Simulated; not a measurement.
# ZrClC2H6, PBE: a self-consistent calculation at fixed positions

Program: an electronic-structure code (development build), plane waves with its own PAW datasets. The system is an isolated atom, molecule or cluster in a periodic box.

## Input

Lengths are in Å, energies in eV and positions fractional. Keys for the starting density, mixing and convergence are left out.

```yaml
crystal:
  lattice:
    - [16.995051, 0.0, 0.0]
    - [0.0, 16.995051, 0.0]
    - [0.0, 0.0, 16.995051]
  atoms:
    - { symbol: Zr, position: [0.5, 0.5, 0.5] }
    - { symbol: Cl, position: [0.640520471, 0.5, 0.557728172] }
    - { symbol: C, position: [0.432032363, 0.617723401, 0.555844496] }
    - { symbol: H, position: [0.433746958, 0.614753635, 0.619889074] }
    - { symbol: H, position: [0.461899667, 0.670856063, 0.535886249] }
    - { symbol: H, position: [0.371084476, 0.618423888, 0.535886249] }
    - { symbol: C, position: [0.432032363, 0.382276599, 0.555844496] }
    - { symbol: H, position: [0.433746958, 0.385246365, 0.619889074] }
    - { symbol: H, position: [0.371084476, 0.381576112, 0.535886249] }
    - { symbol: H, position: [0.461899667, 0.329143937, 0.535886249] }
kpoints:
  mp_grid: { grid: [1, 1, 1], shift: [0.0, 0.0, 0.0] }
magnetization:
  spin_polarized: true
scf:
  occupations: { method: gaussian, width: 0.0107 }
hamiltonian:
  pseudopotentials: { kind: paw }
  xc: pbe
basis:
  ecutwfc: 420
```

## Result

- Free energy: -5860.7463 eV per cell, -586.0746 eV per atom (its zero depends on the PAW datasets)
- Energy extrapolated to zero smearing: -5860.7463 eV per cell
- Valence electrons: 33
- k-points at the start of the run: 1
- Spin: collinear
- Total spin moment of the cell: about 1.0 μB

Electrons near each atom are the smooth valence density's integral over a sphere (radii in Å: Zr 1.40, Cl 1.28, C 1.06, H 0.66). The spheres may overlap, only waves up to 11 Å⁻¹ are summed, and the values aren't ionic charges. The spin moments are the program's own, from other spheres that don't overlap.

| Atom | Electrons | Spin moment, μB |
|---|---|---|
| Zr 1 | 9.73 | 0.46 |
| Cl 2 | 6.14 | -0.01 |
| C 3 | 4.34 | -0.01 |
| H 4 | 0.86 | 0.00 |
| H 5 | 0.86 | 0.00 |
| H 6 | 0.87 | 0.00 |
| C 7 | 4.34 | -0.01 |
| H 8 | 0.86 | 0.00 |
| H 9 | 0.87 | 0.00 |
| H 10 | 0.86 | 0.00 |

Long-wave Fourier components of the smooth valence density, as its integral over the cell times exp(-iG·r), in electrons:

| h k l | d, Å | Re | Im |
|---|---|---|---|
| 0 0 1 | 16.995 | -30.7 | 7.54 |
| 0 1 0 | 16.995 | -28.2 | 0.00 |
| 1 0 0 | 16.995 | -28.2 | -0.54 |
| 0 1 1 | 12.017 | 26.3 | -6.01 |
| 0 1 -1 | 12.017 | 26.3 | 6.01 |
| 1 0 1 | 12.017 | 26.5 | -5.53 |
| 1 0 -1 | 12.017 | 26.1 | 6.47 |
| 1 1 0 | 12.017 | 23.9 | -1.10 |
| 1 -1 0 | 12.017 | 23.9 | -1.10 |
| 1 1 1 | 9.812 | -22.1 | 5.69 |
| 1 1 -1 | 9.812 | -22.8 | -3.63 |
| 1 -1 1 | 9.812 | -22.1 | 5.69 |
| 1 -1 -1 | 9.812 | -22.8 | -3.63 |
| 0 0 2 | 8.498 | 24.7 | -13.0 |

This state isn't known to be the ground state.
